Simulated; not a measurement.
# K2S8Ce2Si2, PBE: a self-consistent calculation at fixed positions

Program: an electronic-structure code (development build), plane waves with its own PAW datasets. The cell is strained, with displaced atoms. It was generated, and needn't be a real material.

## Input

Lengths are in Å, energies in eV and positions fractional. Keys for the starting density, mixing and convergence are left out.

```yaml
crystal:
  lattice:
    - [6.36042, -0.170514, 0.159863]
    - [-0.172361, 6.723886, -0.108614]
    - [-2.347008, -0.068005, 8.622967]
  atoms:
    - { symbol: K, position: [0.732487, 0.245912, 0.951998] }
    - { symbol: K, position: [0.278331, 0.742692, 0.072326] }
    - { symbol: S, position: [0.017609, 0.007947, 0.27458] }
    - { symbol: S, position: [0.993575, 0.488565, 0.732289] }
    - { symbol: S, position: [0.995355, 0.993566, 0.711874] }
    - { symbol: S, position: [0.00203, 0.50606, 0.281091] }
    - { symbol: Ce, position: [0.774839, 0.251982, 0.451661] }
    - { symbol: Ce, position: [0.238127, 0.74954, 0.545357] }
    - { symbol: Si, position: [0.228124, 0.254627, 0.308296] }
    - { symbol: Si, position: [0.787396, 0.751765, 0.685866] }
    - { symbol: S, position: [0.409156, 0.24154, 0.149764] }
    - { symbol: S, position: [0.576914, 0.742634, 0.830625] }
    - { symbol: S, position: [0.396394, 0.256247, 0.551447] }
    - { symbol: S, position: [0.618975, 0.745921, 0.436475] }
kpoints:
  mp_grid: { grid: [3, 3, 2], shift: [0.0, 0.0, 0.5] }
magnetization:
  spin_polarized: false
scf:
  occupations: { method: fermi_dirac }
  lower_state_search: "off"
hamiltonian:
  pseudopotentials: { kind: paw }
  xc: pbe
basis:
  ecutwfc: 420
```

## Result

- Free energy: -24733.7495 eV per cell, -1766.6964 eV per atom (its zero depends on the PAW datasets)
- Energy extrapolated to zero smearing: -24733.4073 eV per cell
- Valence electrons: 98
- k-points at the start of the run: 9
- Spin: not polarised

Electrons near each atom are the smooth valence density's integral over a sphere (radii in Å: K 1.40, S 1.32, Ce 1.40, Si 1.40). The spheres may overlap, only waves up to 11 Å⁻¹ are summed, and the values aren't ionic charges.

| Atom | Electrons |
|---|---|
| K 1 | 7.81 |
| K 2 | 7.81 |
| S 3 | 5.50 |
| S 4 | 5.36 |
| S 5 | 5.53 |
| S 6 | 5.40 |
| Ce 7 | 9.25 |
| Ce 8 | 9.24 |
| Si 9 | 4.22 |
| Si 10 | 4.16 |
| S 11 | 5.47 |
| S 12 | 5.45 |
| S 13 | 5.40 |
| S 14 | 5.37 |

Long-wave Fourier components of the smooth valence density, as its integral over the cell times exp(-iG·r), in electrons:

| h k l | d, Å | Re | Im |
|---|---|---|---|
| 0 0 1 | 8.676 | -15.5 | -1.44 |
| 0 1 0 | 6.715 | -0.66 | -0.22 |
| 1 0 0 | 6.171 | 4.73 | -0.34 |
| 1 0 -1 | 5.716 | 2.85 | -0.18 |
| 0 1 -1 | 5.389 | 9.01 | -0.67 |
| 0 1 1 | 5.235 | -8.90 | -1.17 |
| 1 -1 0 | 4.682 | -13.9 | 0.80 |
| 1 0 1 | 4.542 | -11.5 | -0.09 |
| 1 -1 -1 | 4.428 | -0.43 | -0.39 |
| 1 1 0 | 4.417 | 14.0 | -1.12 |
| 0 0 2 | 4.338 | 5.58 | -1.28 |
| 1 1 -1 | 4.280 | 0.24 | 0.71 |
| 1 0 -2 | 4.032 | 3.27 | 0.43 |
| 1 -1 1 | 3.869 | -5.22 | 0.94 |

This state isn't known to be the ground state.
